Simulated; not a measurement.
# Lu2Sr2Cu2S6, PBEsol: a self-consistent calculation at fixed positions

Program: an electronic-structure code (development build), plane waves with its own PAW datasets. The cell is a slab in vacuum. It was generated, and needn't be a real material.

## Input

Lengths are in Å, energies in eV and positions fractional. Keys for the starting density, mixing and convergence are left out.

```yaml
crystal:
  lattice:
    - [3.824431, 0.0, 0.0]
    - [-1.875366, 6.316262, 0.0]
    - [0.0, 0.0, 22.171312]
  atoms:
    - { symbol: Lu, position: [0.988879, 0.980753, 0.2896] }
    - { symbol: Lu, position: [0.989991, 0.99591, 0.072509] }
    - { symbol: Sr, position: [0.2263, 0.510184, 0.173574] }
    - { symbol: Sr, position: [0.781044, 0.471082, 0.400105] }
    - { symbol: Cu, position: [0.511779, 0.047262, 0.178383] }
    - { symbol: Cu, position: [0.479896, 0.908253, 0.400522] }
    - { symbol: S, position: [0.629742, 0.257934, 0.25645] }
    - { symbol: S, position: [0.383052, 0.708411, 0.049409] }
    - { symbol: S, position: [0.350365, 0.706092, 0.315655] }
    - { symbol: S, position: [0.616445, 0.276298, 0.093947] }
    - { symbol: S, position: [0.973205, 0.840571, 0.173451] }
    - { symbol: S, position: [0.050551, 0.119689, 0.394394] }
kpoints:
  mp_grid: { grid: [5, 3, 1], shift: [0.0, 0.0, 0.0] }
magnetization:
  spin_polarized: false
scf:
  occupations: { method: gaussian, width: 0.0184 }
  lower_state_search: "off"
hamiltonian:
  pseudopotentials: { kind: paw }
  xc: pbesol
basis:
  ecutwfc: 420
```

## Result

- Free energy: -54710.2196 eV per cell, -4559.1850 eV per atom (its zero depends on the PAW datasets)
- Energy extrapolated to zero smearing: -54710.2185 eV per cell
- Valence electrons: 144
- k-points at the start of the run: 8
- Spin: not polarised

Electrons near each atom are the smooth valence density's integral over a sphere (radii in Å: Lu 1.40, Sr 1.40, Cu 1.40, S 1.32). The spheres may overlap, only waves up to 11 Å⁻¹ are summed, and the values aren't ionic charges.

| Atom | Electrons |
|---|---|
| Lu 1 | 23.04 |
| Lu 2 | 23.00 |
| Sr 3 | 8.11 |
| Sr 4 | 8.02 |
| Cu 5 | 19.06 |
| Cu 6 | 18.65 |
| S 7 | 5.46 |
| S 8 | 5.25 |
| S 9 | 5.44 |
| S 10 | 5.38 |
| S 11 | 5.68 |
| S 12 | 5.50 |

Long-wave Fourier components of the smooth valence density, as its integral over the cell times exp(-iG·r), in electrons:

| h k l | d, Å | Re | Im |
|---|---|---|---|
| 0 0 1 | 22.171 | 11.8 | -103 |
| 0 0 2 | 11.086 | -19.2 | -6.33 |
| 0 0 3 | 7.390 | 7.16 | -32.5 |
| 0 1 0 | 6.316 | 63.3 | 7.48 |
| 0 1 1 | 6.075 | 12.4 | -51.0 |
| 0 1 -1 | 6.075 | 6.01 | 40.6 |
| 0 0 4 | 5.543 | -23.7 | -7.46 |
| 0 1 2 | 5.488 | -20.4 | -0.95 |
| 0 1 -2 | 5.488 | 0.06 | 9.34 |
| 0 1 3 | 4.802 | 14.9 | -0.68 |
| 0 1 -3 | 4.802 | 2.37 | 22.0 |
| 0 0 5 | 4.434 | 6.17 | -10.3 |
| 0 1 4 | 4.166 | -0.44 | -19.3 |
| 0 1 -4 | 4.166 | -9.18 | 13.3 |

This state isn't known to be the ground state.
